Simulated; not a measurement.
# BiRb2Cl6Na, LDA with spin-orbit coupling: a self-consistent calculation at fixed positions

Program: an electronic-structure code (development build), plane waves with its own PAW datasets. The cell is a known structure type with other elements put in, then strained and with its atoms displaced. It was generated, and needn't be a real material.

## Input

Lengths are in Å, energies in eV and positions fractional. Keys for the starting density, mixing and convergence are left out.

```yaml
crystal:
  lattice:
    - [0.034892, 5.414968, 5.37716]
    - [5.343489, 0.061574, 5.350478]
    - [5.36758, 5.412377, 0.037484]
  atoms:
    - { symbol: Bi, position: [0.468352, 0.520179, 0.475547] }
    - { symbol: Rb, position: [0.273023, 0.238788, 0.261147] }
    - { symbol: Rb, position: [0.805882, 0.736029, 0.68182] }
    - { symbol: Cl, position: [0.789702, 0.239683, 0.248627] }
    - { symbol: Cl, position: [0.268966, 0.734496, 0.257292] }
    - { symbol: Cl, position: [0.25466, 0.757499, 0.707737] }
    - { symbol: Cl, position: [0.699206, 0.264898, 0.785494] }
    - { symbol: Cl, position: [0.229427, 0.239089, 0.74004] }
    - { symbol: Cl, position: [0.78233, 0.753774, 0.261309] }
    - { symbol: Na, position: [0.976375, 0.001836, 0.022052] }
kpoints:
  mp_grid: { grid: [3, 3, 3], shift: [0.0, 0.0, 0.5] }
magnetization:
  noncollinear: true
  spin_orbit: true
scf:
  occupations: { method: fermi_dirac }
hamiltonian:
  pseudopotentials: { kind: paw_fr }
  xc: lda
basis:
  ecutwfc: 420
```

## Result

- Free energy: -26212.9934 eV per cell, -2621.2993 eV per atom (its zero depends on the PAW datasets)
- Energy extrapolated to zero smearing: -26212.9934 eV per cell
- Valence electrons: 84
- k-points at the start of the run: 14
- Spin: spinor wavefunctions, with every site's spin moment under 0.01 μB

Electrons near each atom are the smooth valence density's integral over a sphere (radii in Å: Bi 1.40, Rb 1.40, Cl 1.28, Na 1.40). The spheres may overlap, only waves up to 11 Å⁻¹ are summed, and the values aren't ionic charges.

| Atom | Electrons |
|---|---|
| Bi 1 | 12.83 |
| Rb 2 | 7.41 |
| Rb 3 | 7.42 |
| Cl 4 | 6.18 |
| Cl 5 | 6.33 |
| Cl 6 | 6.19 |
| Cl 7 | 6.16 |
| Cl 8 | 6.15 |
| Cl 9 | 6.18 |
| Na 10 | 8.48 |

Long-wave Fourier components of the smooth valence density, as its integral over the cell times exp(-iG·r), in electrons:

| h k l | d, Å | Re | Im |
|---|---|---|---|
| 1 1 1 | 6.235 | -1.04 | -2.62 |
| 1 0 0 | 6.181 | -1.96 | -1.80 |
| 0 0 1 | 6.177 | -8.95 | -3.86 |
| 0 1 0 | 6.141 | -4.19 | 1.22 |
| 1 0 1 | 5.382 | 16.7 | 4.90 |
| 1 1 0 | 5.345 | 17.7 | 4.04 |
| 0 1 1 | 5.338 | 18.2 | -7.19 |
| 2 1 1 | 3.815 | 17.8 | 1.22 |
| 1 1 2 | 3.811 | 16.6 | 4.49 |
| 1 2 1 | 3.780 | 18.4 | 1.34 |
| 1 0 -1 | 3.773 | 16.0 | 3.26 |
| 0 1 -1 | 3.770 | 17.2 | -5.42 |
| 1 -1 0 | 3.769 | 17.6 | 0.75 |
| 2 1 2 | 3.262 | -1.01 | -4.80 |

This state isn't known to be the ground state.
